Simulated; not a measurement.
# CsHgF3, r2SCAN: a self-consistent calculation at fixed positions

Program: an electronic-structure code (development build), plane waves with its own PAW datasets. The cell matches entry 1527533 of the Crystallography Open Database, at 1.046 times its volume per atom.

## Input

Lengths are in Å, energies in eV and positions fractional. Keys for the starting density, mixing and convergence are left out.

```yaml
crystal:
  lattice:
    - [4.639787, 0.0, 0.0]
    - [0.0, 4.639787, 0.0]
    - [0.0, 0.0, 4.639787]
  atoms:
    - { symbol: Cs, position: [0.0, 0.0, 0.0] }
    - { symbol: Hg, position: [0.5, 0.5, 0.5] }
    - { symbol: F, position: [0.0, 0.5, 0.5] }
    - { symbol: F, position: [0.5, 0.0, 0.5] }
    - { symbol: F, position: [0.5, 0.5, 0.0] }
kpoints:
  mp_grid: { grid: [4, 4, 4], shift: [0.0, 0.0, 0.0] }
magnetization:
  spin_polarized: false
scf:
  occupations: { method: tetrahedron }
  lower_state_search: "off"
hamiltonian:
  pseudopotentials: { kind: paw }
  xc: r2scan
basis:
  ecutwfc: 500
```

## Result

- Free energy: -21945.3050 eV per cell, -4389.0610 eV per atom (its zero depends on the PAW datasets)
- Valence electrons: 50
- k-points at the start of the run: 10
- Spin: not polarised

Electrons near each atom are the smooth valence density's integral over a sphere (radii in Å: Cs 1.40, Hg 1.40, F 0.96). The spheres may overlap, only waves up to 11 Å⁻¹ are summed, and the values aren't ionic charges.

| Atom | Electrons |
|---|---|
| Cs 1 | 6.67 |
| Hg 2 | 18.32 |
| F 3 | 6.68 |
| F 4 | 6.68 |
| F 5 | 6.68 |

Long-wave Fourier components of the smooth valence density, as its integral over the cell times exp(-iG·r), in electrons:

| h k l | d, Å | Re | Im |
|---|---|---|---|
| 0 0 1 | 4.640 | -17.0 | 0.00 |
| 0 1 0 | 4.640 | -17.0 | 0.00 |
| 1 0 0 | 4.640 | -17.0 | 0.00 |
| 0 1 1 | 3.281 | 11.1 | 0.00 |
| 0 1 -1 | 3.281 | 11.1 | 0.00 |
| 1 0 1 | 3.281 | 11.1 | 0.00 |
| 1 0 -1 | 3.281 | 11.1 | 0.00 |
| 1 1 0 | 3.281 | 11.1 | 0.00 |
| 1 -1 0 | 3.281 | 11.1 | 0.00 |
| 1 1 1 | 2.679 | 6.44 | 0.00 |
| 1 1 -1 | 2.679 | 6.44 | 0.00 |
| 1 -1 1 | 2.679 | 6.44 | 0.00 |
| 1 -1 -1 | 2.679 | 6.44 | 0.00 |
| 0 0 2 | 2.320 | 25.0 | 0.00 |

This state isn't known to be the ground state.
